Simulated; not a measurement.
# B4W2, PBE: a self-consistent calculation at fixed positions

Program: an electronic-structure code (development build), plane waves with its own PAW datasets. The cell is a known structure type with other elements put in, then strained and with its atoms displaced. It was generated, and needn't be a real material.

## Input

Lengths are in Å, energies in eV and positions fractional. Keys for the starting density, mixing and convergence are left out.

```yaml
crystal:
  lattice:
    - [-0.077438, 3.090543, 3.14285]
    - [3.01766, -0.01655, 3.081961]
    - [3.000493, 3.012488, 0.000617]
  atoms:
    - { symbol: B, position: [0.652008, 0.607113, 0.641661] }
    - { symbol: B, position: [0.073494, 0.731915, 0.563971] }
    - { symbol: B, position: [0.694804, 0.636109, 0.078646] }
    - { symbol: B, position: [0.618763, 0.112292, 0.66093] }
    - { symbol: W, position: [0.037014, 0.979132, 0.943193] }
    - { symbol: W, position: [0.235876, 0.276965, 0.227281] }
kpoints:
  mp_grid: { grid: [5, 5, 5], shift: [0.0, 0.0, 0.0] }
magnetization:
  spin_polarized: false
scf:
  occupations: { method: fermi_dirac }
  lower_state_search: "off"
hamiltonian:
  pseudopotentials: { kind: paw }
  xc: pbe
basis:
  ecutwfc: 420
```

## Result

- Free energy: -21389.0496 eV per cell, -3564.8416 eV per atom (its zero depends on the PAW datasets)
- Energy extrapolated to zero smearing: -21388.9985 eV per cell
- Valence electrons: 40
- k-points at the start of the run: 63
- Spin: not polarised

Electrons near each atom are the smooth valence density's integral over a sphere (radii in Å: B 1.15, W 1.40). The spheres may overlap, only waves up to 11 Å⁻¹ are summed, and the values aren't ionic charges.

| Atom | Electrons |
|---|---|
| B 1 | 2.85 |
| B 2 | 3.06 |
| B 3 | 2.93 |
| B 4 | 2.95 |
| W 5 | 13.06 |
| W 6 | 12.93 |

Long-wave Fourier components of the smooth valence density, as its integral over the cell times exp(-iG·r), in electrons:

| h k l | d, Å | Re | Im |
|---|---|---|---|
| 1 0 0 | 3.632 | 8.23 | -7.54 |
| 0 1 0 | 3.538 | 5.87 | -4.52 |
| 1 1 1 | 3.511 | 5.31 | 8.66 |
| 0 0 1 | 3.510 | 7.35 | -2.93 |
| 1 1 0 | 3.111 | -0.47 | -0.04 |
| 1 0 1 | 3.058 | -1.21 | -1.09 |
| 0 1 1 | 3.046 | -1.41 | 3.79 |
| 2 1 1 | 2.203 | 9.28 | 0.33 |
| 1 0 -1 | 2.198 | 8.66 | -2.13 |
| 1 -1 0 | 2.192 | 9.07 | -1.54 |
| 0 1 -1 | 2.160 | 8.32 | -2.83 |
| 1 2 1 | 2.156 | 8.40 | 0.68 |
| 1 1 2 | 2.126 | 7.75 | 3.64 |
| 2 1 0 | 1.895 | 3.94 | 2.36 |

This state isn't known to be the ground state.
